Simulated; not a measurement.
# In4Tb2Sb2Ni, PBE: a self-consistent calculation at fixed positions

Program: an electronic-structure code (development build), plane waves with its own PAW datasets. The cell is a known structure type with other elements put in, then strained and with its atoms displaced. It was generated, and needn't be a real material.

## Input

Lengths are in Å, energies in eV and positions fractional. Keys for the starting density, mixing and convergence are left out.

```yaml
crystal:
  lattice:
    - [0.012048, 4.566552, -0.04052]
    - [4.605613, 0.012048, 0.072652]
    - [2.13888, 2.384085, -10.496223]
  atoms:
    - { symbol: In, position: [0.071625, 0.568438, 0.867109] }
    - { symbol: In, position: [0.563969, 0.065563, 0.863409] }
    - { symbol: In, position: [0.934693, 0.438242, 0.136671] }
    - { symbol: In, position: [0.433477, 0.916283, 0.137934] }
    - { symbol: Tb, position: [0.182843, 0.194218, 0.626822] }
    - { symbol: Tb, position: [0.810377, 0.811325, 0.368598] }
    - { symbol: Sb, position: [0.327192, 0.347357, 0.322644] }
    - { symbol: Sb, position: [0.653714, 0.663134, 0.678441] }
    - { symbol: Ni, position: [0.998497, 0.998866, 0.99913] }
kpoints:
  mp_grid: { grid: [4, 4, 2], shift: [0.5, 0.5, 0.0] }
magnetization:
  spin_polarized: false
scf:
  occupations: { method: fermi_dirac }
  lower_state_search: "off"
hamiltonian:
  pseudopotentials: { kind: paw }
  xc: pbe
basis:
  ecutwfc: 420
```

## Result

- Free energy: -61081.2401 eV per cell, -6786.8045 eV per atom (its zero depends on the PAW datasets)
- Energy extrapolated to zero smearing: -61080.3895 eV per cell
- Valence electrons: 138
- k-points at the start of the run: 16
- Spin: not polarised

Electrons near each atom are the smooth valence density's integral over a sphere (radii in Å: In 1.40, Tb 1.40, Sb 1.40, Ni 1.38). The spheres may overlap, only waves up to 11 Å⁻¹ are summed, and the values aren't ionic charges.

| Atom | Electrons |
|---|---|
| In 1 | 11.57 |
| In 2 | 11.56 |
| In 3 | 11.57 |
| In 4 | 11.56 |
| Tb 5 | 16.85 |
| Tb 6 | 16.86 |
| Sb 7 | 13.22 |
| Sb 8 | 13.21 |
| Ni 9 | 17.64 |

Long-wave Fourier components of the smooth valence density, as its integral over the cell times exp(-iG·r), in electrons:

| h k l | d, Å | Re | Im |
|---|---|---|---|
| 0 0 1 | 10.507 | 12.6 | -0.48 |
| 0 0 2 | 5.253 | -6.29 | 0.33 |
| 0 1 0 | 4.527 | 13.3 | 1.74 |
| 1 0 1 | 4.479 | 15.4 | -0.69 |
| 0 1 1 | 4.467 | 17.0 | 2.13 |
| 1 0 0 | 4.445 | 15.2 | -0.81 |
| 0 1 -1 | 3.905 | 9.70 | 0.52 |
| 1 0 2 | 3.857 | 11.5 | -0.10 |
| 1 0 -1 | 3.794 | 10.6 | 1.12 |
| 0 1 2 | 3.792 | 10.8 | -0.37 |
| 0 0 3 | 3.502 | 25.3 | 1.58 |
| 1 1 1 | 3.251 | 25.5 | 1.08 |
| 1 -1 0 | 3.233 | 25.3 | 3.49 |
| 0 1 -2 | 3.155 | 28.8 | -1.50 |

This state isn't known to be the ground state.
